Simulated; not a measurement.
# CH4, PBE: a self-consistent calculation at fixed positions

Program: an electronic-structure code (development build), plane waves with its own PAW datasets. The system is an isolated atom, molecule or cluster in a periodic box.

## Input

Lengths are in Å, energies in eV and positions fractional. Keys for the starting density, mixing and convergence are left out.

```yaml
crystal:
  lattice:
    - [13.882025, 0.0, 0.0]
    - [0.0, 13.573555, 0.0]
    - [0.0, 0.0, 13.508197]
  atoms:
    - { symbol: C, position: [0.497949774, 0.527525858, 0.467553545] }
    - { symbol: H, position: [0.56861117, 0.555649989, 0.443327153] }
    - { symbol: H, position: [0.507355926, 0.441192512, 0.44548212] }
    - { symbol: H, position: [0.497834987, 0.535882429, 0.556672847] }
    - { symbol: H, position: [0.43138883, 0.558807488, 0.44337145] }
kpoints:
  mp_grid: { grid: [1, 1, 1], shift: [0.0, 0.0, 0.0] }
magnetization:
  spin_polarized: false
scf:
  occupations: { method: fermi_dirac }
  lower_state_search: "off"
hamiltonian:
  pseudopotentials: { kind: paw }
  xc: pbe
basis:
  ecutwfc: 420
```

## Result

- Free energy: -315.2134 eV per cell, -63.0427 eV per atom (its zero depends on the PAW datasets)
- Energy extrapolated to zero smearing: -315.2134 eV per cell
- Valence electrons: 8
- k-points at the start of the run: 1
- Spin: not polarised

Electrons near each atom are the smooth valence density's integral over a sphere (radii in Å: C 1.06, H 0.66). The spheres may overlap, only waves up to 11 Å⁻¹ are summed, and the values aren't ionic charges.

| Atom | Electrons |
|---|---|
| C 1 | 4.36 |
| H 2 | 0.85 |
| H 3 | 0.74 |
| H 4 | 0.75 |
| H 5 | 0.89 |

Long-wave Fourier components of the smooth valence density, as its integral over the cell times exp(-iG·r), in electrons:

| h k l | d, Å | Re | Im |
|---|---|---|---|
| 1 0 0 | 13.882 | -7.65 | -0.02 |
| 0 1 0 | 13.574 | -7.53 | 1.22 |
| 0 0 1 | 13.508 | -7.48 | -1.45 |
| 1 1 0 | 9.705 | 7.23 | -1.12 |
| 1 -1 0 | 9.705 | 7.18 | 1.16 |
| 1 0 1 | 9.681 | 7.16 | 1.39 |
| 1 0 -1 | 9.681 | 7.15 | -1.34 |
| 0 1 1 | 9.575 | 7.23 | 0.21 |
| 0 1 -1 | 9.575 | 6.87 | -2.49 |
| 1 1 1 | 7.882 | -6.94 | -0.23 |
| 1 1 -1 | 7.882 | -6.61 | 2.32 |
| 1 -1 1 | 7.882 | -6.57 | -2.35 |
| 1 -1 -1 | 7.882 | -6.88 | 0.18 |
| 2 0 0 | 6.941 | 6.69 | 0.04 |

This state isn't known to be the ground state.
